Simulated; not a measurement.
# I2, PBE: a self-consistent calculation at fixed positions

Program: an electronic-structure code (development build), plane waves with its own PAW datasets. The system is an isolated atom, molecule or cluster in a periodic box.

## Input

Lengths are in Å, energies in eV and positions fractional. Keys for the starting density, mixing and convergence are left out.

```yaml
crystal:
  lattice:
    - [6.909164, 0.0, 0.0]
    - [0.0, 7.662664, 0.0]
    - [0.0, 0.0, 8.958954]
  atoms:
    - { symbol: I, position: [0.721316, 0.509982, 0.603442] }
    - { symbol: I, position: [0.911414, 0.34173, 0.3827] }
kpoints:
  mp_grid: { grid: [1, 1, 1], shift: [0.0, 0.0, 0.0] }
magnetization:
  spin_polarized: false
scf:
  occupations: { method: fermi_dirac }
  lower_state_search: "off"
hamiltonian:
  pseudopotentials: { kind: paw }
  xc: pbe
basis:
  ecutwfc: 420
```

## Result

- Free energy: -15025.4321 eV per cell, -7512.7160 eV per atom (its zero depends on the PAW datasets)
- Energy extrapolated to zero smearing: -15025.4317 eV per cell
- Valence electrons: 34
- k-points at the start of the run: 1
- Spin: not polarised

Electrons near each atom are the smooth valence density's integral over a sphere (radii in Å: I 1.40). The spheres may overlap, only waves up to 11 Å⁻¹ are summed, and the values aren't ionic charges.

| Atom | Electrons |
|---|---|
| I 1 | 15.00 |
| I 2 | 15.00 |

Long-wave Fourier components of the smooth valence density, as its integral over the cell times exp(-iG·r), in electrons:

| h k l | d, Å | Re | Im |
|---|---|---|---|
| 0 0 1 | 8.959 | -24.4 | -1.06 |
| 0 1 0 | 7.663 | -23.8 | -12.0 |
| 1 0 0 | 6.909 | 10.1 | 22.9 |
| 0 1 1 | 5.823 | 8.75 | 4.89 |
| 0 1 -1 | 5.823 | 25.9 | 11.6 |
| 1 0 1 | 5.471 | -10.2 | -26.1 |
| 1 0 -1 | 5.471 | -3.54 | -7.13 |
| 1 1 0 | 5.131 | 1.34 | -27.5 |
| 1 -1 0 | 5.131 | -9.31 | -7.65 |
| 0 0 2 | 4.479 | 4.88 | 0.43 |
| 1 1 1 | 4.453 | -1.95 | 21.0 |
| 1 1 -1 | 4.453 | -0.10 | 18.9 |
| 1 -1 1 | 4.453 | 17.5 | 15.7 |
| 1 -1 -1 | 4.453 | -5.19 | -3.90 |

This state isn't known to be the ground state.
